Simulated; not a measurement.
# O4Li2Cr2, r2SCAN: a self-consistent calculation at fixed positions

Program: an electronic-structure code (development build), plane waves with its own PAW datasets. The cell matches entry 1532839 of the Crystallography Open Database, at 0.989 times its volume per atom.

## Input

Lengths are in Å, energies in eV and positions fractional. Keys for the starting density, mixing and convergence are left out.

```yaml
crystal:
  lattice:
    - [2.890531, 0.0, 0.0]
    - [-1.445265, 2.503273, 0.0]
    - [0.0, -3.337692, 9.58602]
  atoms:
    - { symbol: O, position: [0.2416, 0.4832, 0.3624], spin: 0.0 }
    - { symbol: O, position: [0.2416, 0.4832, 0.8624], spin: 0.0 }
    - { symbol: O, position: [0.7584, 0.5168, 0.1376], spin: 0.0 }
    - { symbol: O, position: [0.7584, 0.5168, 0.6376], spin: 0.0 }
    - { symbol: Li, position: [0.0, 0.0, 0.0], spin: 0.0 }
    - { symbol: Li, position: [0.0, 0.0, 0.5], spin: 0.0 }
    - { symbol: Cr, position: [0.5, 0.0, 0.25], spin: 3.0 }
    - { symbol: Cr, position: [0.5, 0.0, 0.75], spin: -3.0 }
kpoints:
  mp_grid: { grid: [7, 7, 2], shift: [0.0, 0.5, 0.5] }
magnetization:
  spin_polarized: true
scf:
  occupations: { method: fermi_dirac }
hamiltonian:
  pseudopotentials: { kind: paw }
  xc: r2scan
basis:
  ecutwfc: 500
```

## Result

- Free energy: -9458.9086 eV per cell, -1182.3636 eV per atom (its zero depends on the PAW datasets)
- Energy extrapolated to zero smearing: -9458.9086 eV per cell
- Valence electrons: 58
- k-points at the start of the run: 49 (the crystal's symmetry wasn't imposed)
- Spin: collinear
- Total spin moment of the cell: about 0.0 μB

Electrons near each atom are the smooth valence density's integral over a sphere (radii in Å: O 0.95, Li 1.40, Cr 1.40). The spheres may overlap, only waves up to 11 Å⁻¹ are summed, and the values aren't ionic charges. The spin moments are the program's own, from other spheres that don't overlap.

| Atom | Electrons | Spin moment, μB |
|---|---|---|
| O 1 | 5.81 | 0.05 |
| O 2 | 5.81 | -0.05 |
| O 3 | 5.81 | 0.05 |
| O 4 | 5.81 | -0.05 |
| Li 5 | 3.33 | 0.00 |
| Li 6 | 3.33 | 0.00 |
| Cr 7 | 14.23 | 2.42 |
| Cr 8 | 14.23 | -2.42 |

Long-wave Fourier components of the smooth valence density, as its integral over the cell times exp(-iG·r), in electrons:

| h k l | d, Å | Re | Im |
|---|---|---|---|
| 0 0 2 | 4.793 | -21.9 | 0.00 |
| 1 0 0 | 2.466 | -12.0 | 0.00 |
| 1 -1 0 | 2.466 | -12.0 | 0.00 |
| 0 1 -2 | 2.466 | -12.0 | 0.00 |
| 0 0 4 | 2.397 | 4.77 | 0.00 |
| 0 1 0 | 2.364 | 4.04 | 0.00 |
| 1 0 -2 | 2.364 | 4.04 | 0.00 |
| 1 -1 2 | 2.364 | 4.04 | 0.00 |
| 1 0 2 | 2.054 | 29.1 | 0.00 |
| 1 -1 -2 | 2.054 | 29.1 | 0.00 |
| 0 1 -4 | 2.054 | 29.1 | 0.00 |
| 0 1 2 | 1.888 | -6.67 | 0.00 |
| 1 0 -4 | 1.888 | -6.67 | 0.00 |
| 1 -1 4 | 1.888 | -6.67 | 0.00 |

This state isn't known to be the ground state.
